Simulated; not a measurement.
# Sc3Ag3Sn3, PBE: a self-consistent calculation at fixed positions

Program: an electronic-structure code (development build), plane waves with its own PAW datasets. The cell is strained, with displaced atoms. It was generated, and needn't be a real material.

## Input

Lengths are in Å, energies in eV and positions fractional. Keys for the starting density, mixing and convergence are left out.

```yaml
crystal:
  lattice:
    - [3.382961, 5.945618, -0.03114]
    - [-3.502449, 6.014605, -0.062911]
    - [0.019465, -0.033269, 4.290059]
  atoms:
    - { symbol: Sc, position: [0.525361, 0.45981, 0.504459] }
    - { symbol: Sc, position: [0.457689, 0.989166, 0.541392] }
    - { symbol: Sc, position: [0.990527, 0.547789, 0.495982] }
    - { symbol: Ag, position: [0.235341, 0.748068, 0.022201] }
    - { symbol: Ag, position: [0.743868, 0.002491, 0.01471] }
    - { symbol: Ag, position: [0.040503, 0.197997, 0.998271] }
    - { symbol: Sn, position: [0.681293, 0.649435, 0.001746] }
    - { symbol: Sn, position: [0.334425, 0.32229, 0.017931] }
    - { symbol: Sn, position: [0.996452, 0.019268, 0.544817] }
kpoints:
  mp_grid: { grid: [3, 3, 4], shift: [0.5, 0.0, 0.0] }
magnetization:
  spin_polarized: false
scf:
  occupations: { method: fermi_dirac }
  lower_state_search: "off"
hamiltonian:
  pseudopotentials: { kind: paw }
  xc: pbe
basis:
  ecutwfc: 420
```

## Result

- Free energy: -47254.3973 eV per cell, -5250.4886 eV per atom (its zero depends on the PAW datasets)
- Energy extrapolated to zero smearing: -47254.3666 eV per cell
- Valence electrons: 132
- k-points at the start of the run: 19
- Spin: not polarised

Electrons near each atom are the smooth valence density's integral over a sphere (radii in Å: Sc 1.40, Ag 1.40, Sn 1.40). The spheres may overlap, only waves up to 11 Å⁻¹ are summed, and the values aren't ionic charges.

| Atom | Electrons |
|---|---|
| Sc 1 | 9.54 |
| Sc 2 | 9.55 |
| Sc 3 | 9.53 |
| Ag 4 | 18.30 |
| Ag 5 | 18.33 |
| Ag 6 | 18.45 |
| Sn 7 | 12.57 |
| Sn 8 | 12.67 |
| Sn 9 | 12.56 |

Long-wave Fourier components of the smooth valence density, as the integral over the cell of the density times exp(-iG·r), in electrons:

| h k l | d, Å | Re | Im |
|---|---|---|---|
| 0 1 0 | 6.018 | 13.1 | -0.84 |
| 1 1 0 | 5.979 | 8.59 | 0.17 |
| 1 0 0 | 5.915 | 9.31 | -3.81 |
| 0 0 1 | 4.290 | 32.8 | 0.33 |
| 0 1 -1 | 3.519 | 5.21 | -3.84 |
| 1 1 -1 | 3.511 | -0.97 | 1.84 |
| 1 2 0 | 3.479 | 5.71 | 13.9 |
| 1 0 1 | 3.473 | 2.39 | -1.85 |
| 1 0 -1 | 3.473 | 4.40 | -3.82 |
| 0 1 1 | 3.468 | 8.19 | 3.55 |
| 1 1 1 | 3.460 | 5.64 | 1.65 |
| 1 -1 0 | 3.442 | 13.2 | 16.4 |
| 2 1 0 | 3.420 | 5.66 | -23.1 |
| 0 2 0 | 3.009 | 7.33 | -11.4 |

This state isn't known to be the ground state.
